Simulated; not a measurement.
# Yb, HSE06: a self-consistent calculation at fixed positions

Program: an electronic-structure code (development build), plane waves with its own PAW datasets. The cell is a known structure type with other elements put in, then strained and with its atoms displaced. It was generated, and needn't be a real material.

## Input

Lengths are in Å, energies in eV and positions fractional. Keys for the starting density, mixing and convergence are left out.

```yaml
crystal:
  lattice:
    - [-2.134081, 2.039825, 2.152591]
    - [2.119234, -2.126288, 2.224207]
    - [2.127094, 2.119301, -2.239054]
  atoms:
    - { symbol: Yb, position: [0.974169, 0.055494, 0.978912] }
kpoints:
  mp_grid: { grid: [4, 4, 4], shift: [0, 0, 0] }
magnetization:
  spin_polarized: false
scf:
  occupations: { method: fermi_dirac, width: 0.0876 }
hamiltonian:
  pseudopotentials: { kind: paw }
  xc: hse06
basis:
  ecutwfc: 420
```

## Result

The hybrid ran on the mesh above. Its free energy and density were then corrected to a 6×6×6 mesh, by adding the change that a PBE run showed between the two meshes.

- Free energy: -13793.8303 eV per cell, -13793.8303 eV per atom (its zero depends on the PAW datasets)
- Valence electrons: 24
- k-points at the start of the run: 36
- Spin: not polarised

Electrons near each atom are the smooth valence density's integral over a sphere (radii in Å: Yb 1.40). The spheres may overlap, only waves up to 11 Å⁻¹ are summed, and the values aren't ionic charges.

| Atom | Electrons |
|---|---|
| Yb 1 | 22.05 |

Long-wave Fourier components of the smooth valence density, as its integral over the cell times exp(-iG·r), in electrons:

| h k l | d, Å | Re | Im |
|---|---|---|---|
| 0 1 -1 | 3.076 | 14.8 | -7.75 |
| 1 0 -1 | 3.057 | 16.7 | 0.50 |
| 0 1 0 | 3.036 | 15.6 | -5.68 |
| 1 -1 0 | 2.976 | 14.4 | 8.05 |
| 0 0 1 | 2.965 | 16.3 | 2.17 |
| 1 0 0 | 2.954 | 16.2 | 2.65 |
| 1 1 -1 | 2.187 | 12.6 | -4.15 |
| 1 -1 -1 | 2.123 | 12.0 | 4.76 |
| 1 -1 1 | 2.078 | 10.1 | 7.55 |
| 1 1 -2 | 1.789 | 9.52 | -4.61 |
| 0 2 -1 | 1.783 | 7.10 | -7.76 |
| 1 0 -2 | 1.749 | 10.2 | -1.05 |
| 1 -2 0 | 1.745 | 6.68 | 7.76 |
| 2 0 -1 | 1.742 | 10.0 | 1.95 |

This state isn't known to be the ground state.
